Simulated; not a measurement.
# K2F8Br2, a composed functional: a self-consistent calculation at fixed positions

Program: an electronic-structure code (development build), plane waves with its own PAW datasets. The cell is disordered. It was generated, and needn't be a real material.

## Input

Lengths are in Å, energies in eV and positions fractional. Keys for the starting density, mixing and convergence are left out.

```yaml
crystal:
  lattice:
    - [4.415192, -3.732825, 0.739539]
    - [1.529134, 5.038918, -0.354832]
    - [-1.335414, 0.363127, 8.441935]
  atoms:
    - { symbol: K, position: [0.258875, 0.035095, 0.593706] }
    - { symbol: K, position: [0.630137, 0.63571, 0.300122] }
    - { symbol: F, position: [0.119138, 0.145789, 0.269286] }
    - { symbol: F, position: [0.662465, 0.603794, 0.709962] }
    - { symbol: F, position: [0.759686, 0.175523, 0.146771] }
    - { symbol: F, position: [0.185881, 0.778893, 0.222718] }
    - { symbol: F, position: [0.363448, 0.69522, 0.003966] }
    - { symbol: F, position: [0.641006, 0.542571, 0.937911] }
    - { symbol: F, position: [0.284308, 0.571848, 0.778058] }
    - { symbol: F, position: [0.952339, 0.56014, 0.836371] }
    - { symbol: Br, position: [0.173322, 0.030585, 0.996717] }
    - { symbol: Br, position: [0.70897, 0.027712, 0.867598] }
kpoints:
  mp_grid: { grid: [4, 4, 2], shift: [0.0, 0.0, 0.0] }
magnetization:
  spin_polarized: false
scf:
  occupations: { method: fermi_dirac }
  lower_state_search: "off"
hamiltonian:
  pseudopotentials: { kind: paw }
  xc: { exchange: { rpw86: 0.59, rpbe: 0.41 }, correlation: pbe }
basis:
  ecutwfc: 420
```

## Result

- Free energy: -15202.4450 eV per cell, -1266.8704 eV per atom (its zero depends on the PAW datasets)
- Energy extrapolated to zero smearing: -15202.2015 eV per cell
- Valence electrons: 88
- k-points at the start of the run: 20
- Spin: not polarised

Electrons near each atom are the smooth valence density's integral over a sphere (radii in Å: K 1.40, F 0.96, Br 1.40). The spheres may overlap, only waves up to 11 Å⁻¹ are summed, and the values aren't ionic charges.

| Atom | Electrons |
|---|---|
| K 1 | 7.77 |
| K 2 | 7.77 |
| F 3 | 6.51 |
| F 4 | 6.52 |
| F 5 | 6.50 |
| F 6 | 6.49 |
| F 7 | 6.46 |
| F 8 | 6.47 |
| F 9 | 6.48 |
| F 10 | 6.43 |
| Br 11 | 5.58 |
| Br 12 | 5.57 |

Long-wave Fourier components of the smooth valence density, as its integral over the cell times exp(-iG·r), in electrons:

| h k l | d, Å | Re | Im |
|---|---|---|---|
| 0 0 1 | 8.521 | 21.8 | 3.95 |
| 1 0 0 | 5.333 | -3.34 | -4.21 |
| 0 1 0 | 4.818 | -5.76 | 14.0 |
| 1 0 -1 | 4.633 | 1.57 | 9.61 |
| 1 -1 0 | 4.619 | 5.80 | -3.24 |
| 1 0 1 | 4.416 | -3.52 | -0.31 |
| 0 1 -1 | 4.358 | 0.44 | 18.5 |
| 0 0 2 | 4.260 | -16.4 | 4.14 |
| 1 -1 1 | 4.125 | -6.61 | 5.96 |
| 0 1 1 | 4.047 | -11.9 | -9.27 |
| 1 -1 -1 | 4.000 | -10.9 | 8.29 |
| 1 0 -2 | 3.419 | -0.62 | -3.08 |
| 0 1 -2 | 3.338 | 14.7 | 9.83 |
| 1 0 2 | 3.245 | -12.5 | -1.26 |

This state isn't known to be the ground state.
